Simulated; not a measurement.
# Ca2O4H4Er2Ni2Ge2, PBE: a self-consistent calculation at fixed positions

Program: an electronic-structure code (development build), plane waves with its own PAW datasets. The cell is a stack of two films. It was generated, and needn't be a real material.

## Input

Lengths are in Å, energies in eV and positions fractional. Keys for the starting density, mixing and convergence are left out.

```yaml
crystal:
  lattice:
    - [3.890105, -0.008903, -0.006995]
    - [-0.906783, 3.609969, 0.011356]
    - [-0.028219, 0.041886, 15.547185]
  atoms:
    - { symbol: Ca, position: [0.758828, 0.966737, 0.164144] }
    - { symbol: Ca, position: [0.76876, 0.969305, 0.411824] }
    - { symbol: O, position: [0.103673, 0.62565, 0.223439] }
    - { symbol: O, position: [0.101917, 0.618329, 0.468236] }
    - { symbol: O, position: [0.423477, 0.298907, 0.110506] }
    - { symbol: O, position: [0.425985, 0.29982, 0.358697] }
    - { symbol: H, position: [0.098759, 0.63404, 0.022472] }
    - { symbol: H, position: [0.106765, 0.62681, 0.268532] }
    - { symbol: H, position: [0.42747, 0.297393, 0.06423] }
    - { symbol: H, position: [0.429405, 0.297428, 0.309668] }
    - { symbol: Er, position: [0.615302, 0.657331, 0.56849] }
    - { symbol: Er, position: [0.11737, 0.160944, 0.800678] }
    - { symbol: Ni, position: [0.111789, 0.670582, 0.685289] }
    - { symbol: Ni, position: [0.607637, 0.163214, 0.918584] }
    - { symbol: Ge, position: [0.114538, 0.156311, 0.567883] }
    - { symbol: Ge, position: [0.605071, 0.657648, 0.800157] }
kpoints:
  mp_grid: { grid: [5, 5, 2], shift: [0.5, 0.0, 0.5] }
magnetization:
  spin_polarized: false
scf:
  occupations: { method: fermi_dirac }
  lower_state_search: "off"
hamiltonian:
  pseudopotentials: { kind: paw }
  xc: pbe
basis:
  ecutwfc: 420
```

## Result

- Free energy: -50398.9686 eV per cell, -3149.9355 eV per atom (its zero depends on the PAW datasets)
- Energy extrapolated to zero smearing: -50398.4491 eV per cell
- Valence electrons: 156
- k-points at the start of the run: 25
- Spin: not polarised

Electrons near each atom are the smooth valence density's integral over a sphere (radii in Å: Ca 1.40, O 0.95, H 0.66, Er 1.40, Ni 1.38, Ge 1.40). The spheres may overlap, only waves up to 11 Å⁻¹ are summed, and the values aren't ionic charges.

| Atom | Electrons |
|---|---|
| Ca 1 | 8.50 |
| Ca 2 | 8.69 |
| O 3 | 6.11 |
| O 4 | 5.58 |
| O 5 | 6.08 |
| O 6 | 6.06 |
| H 7 | 0.48 |
| H 8 | 2.08 |
| H 9 | 1.99 |
| H 10 | 1.79 |
| Er 11 | 20.59 |
| Er 12 | 20.63 |
| Ni 13 | 17.86 |
| Ni 14 | 17.27 |
| Ge 15 | 13.47 |
| Ge 16 | 13.48 |

Long-wave Fourier components of the smooth valence density, as its integral over the cell times exp(-iG·r), in electrons:

| h k l | d, Å | Re | Im |
|---|---|---|---|
| 0 0 1 | 15.547 | -18.5 | 42.0 |
| 0 0 2 | 7.774 | -8.48 | -3.06 |
| 0 0 3 | 5.182 | -28.1 | 8.38 |
| 0 0 4 | 3.887 | -12.3 | -13.6 |
| 1 0 0 | 3.771 | -0.58 | -0.15 |
| 1 0 -1 | 3.666 | -21.6 | -1.17 |
| 1 0 1 | 3.663 | -5.68 | 13.7 |
| 0 1 0 | 3.608 | 1.25 | 0.01 |
| 0 1 1 | 3.519 | 8.66 | -27.9 |
| 0 1 -1 | 3.510 | 17.0 | -22.2 |
| 1 0 -2 | 3.396 | -9.14 | 28.7 |
| 1 0 2 | 3.390 | -27.5 | 4.86 |
| 0 1 2 | 3.279 | 30.0 | 6.25 |
| 0 1 -2 | 3.266 | -20.8 | -23.3 |

This state isn't known to be the ground state.
